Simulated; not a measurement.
# Tb2Cl4, a composed functional +U: a self-consistent calculation at fixed positions

Program: an electronic-structure code (development build), plane waves with its own PAW datasets. The cell is a known structure type with other elements put in, then strained and with its atoms displaced. It was generated, and needn't be a real material.

## Input

Lengths are in Å, energies in eV and positions fractional. Keys for the starting density, mixing and convergence are left out.

```yaml
crystal:
  lattice:
    - [6.467421, -0.061113, -0.045434]
    - [-0.063878, 6.724151, -0.018419]
    - [-0.029947, -0.011615, 4.307409]
  atoms:
    - { symbol: Tb, position: [0.007427, 0.004257, 0.005817] }
    - { symbol: Tb, position: [0.49561, 0.499839, 0.50434] }
    - { symbol: Cl, position: [0.264491, 0.349068, 0.007887] }
    - { symbol: Cl, position: [0.737221, 0.655279, 0.99119] }
    - { symbol: Cl, position: [0.76871, 0.14599, 0.506986] }
    - { symbol: Cl, position: [0.231675, 0.837185, 0.500629] }
kpoints:
  mp_grid: { grid: [3, 3, 4], shift: [0.0, 0.5, 0.0] }
magnetization:
  spin_polarized: false
scf:
  occupations: { method: fermi_dirac }
hamiltonian:
  pseudopotentials: { kind: paw }
  xc: { exchange: { rpw86: 0.34, slater: 0.66 }, correlation: pbe }
  hubbard:
    projectors: all-electron-ortho-atomic
    sites: [{ species: Tb, l: f, u_eff: 2.43 }]
basis:
  ecutwfc: 420
```

## Result

- Free energy: -23751.6153 eV per cell, -3958.6025 eV per atom (its zero depends on the PAW datasets)
- Energy extrapolated to zero smearing: -23751.4367 eV per cell
- Valence electrons: 66
- k-points at the start of the run: 19
- Spin: not polarised

Electrons near each atom are the smooth valence density's integral over a sphere (radii in Å: Tb 1.40, Cl 1.28). The spheres may overlap, only waves up to 11 Å⁻¹ are summed, and the values aren't ionic charges.

| Atom | Electrons |
|---|---|
| Tb 1 | 16.84 |
| Tb 2 | 16.84 |
| Cl 3 | 6.21 |
| Cl 4 | 6.19 |
| Cl 5 | 6.19 |
| Cl 6 | 6.20 |

Eigenvalues of the Hubbard occupation matrices (for one spin):

- Tb 1 4f: 0.02 0.03 0.42 0.99 0.99 0.99 1.00
- Tb 2 4f: 0.02 0.02 0.43 0.99 0.99 0.99 1.00

Long-wave Fourier components of the smooth valence density, as its integral over the cell times exp(-iG·r), in electrons:

| h k l | d, Å | Re | Im |
|---|---|---|---|
| 0 1 0 | 6.723 | -0.09 | 0.01 |
| 1 0 0 | 6.466 | 0.37 | -1.20 |
| 1 -1 0 | 4.705 | 31.1 | 0.62 |
| 1 1 0 | 4.617 | 30.8 | -0.03 |
| 0 0 1 | 4.307 | -0.02 | 0.14 |
| 0 1 -1 | 3.636 | 16.7 | 0.19 |
| 0 1 1 | 3.617 | 16.2 | -1.27 |
| 1 0 -1 | 3.608 | 25.2 | 0.58 |
| 1 0 1 | 3.562 | 23.7 | -1.05 |
| 0 2 0 | 3.362 | 19.7 | -0.89 |
| 2 0 0 | 3.233 | 9.64 | -0.36 |
| 1 -1 -1 | 3.187 | 12.3 | -0.61 |
| 1 1 -1 | 3.171 | -12.7 | -1.50 |
| 1 -1 1 | 3.167 | 12.3 | -1.05 |

This state isn't known to be the ground state.
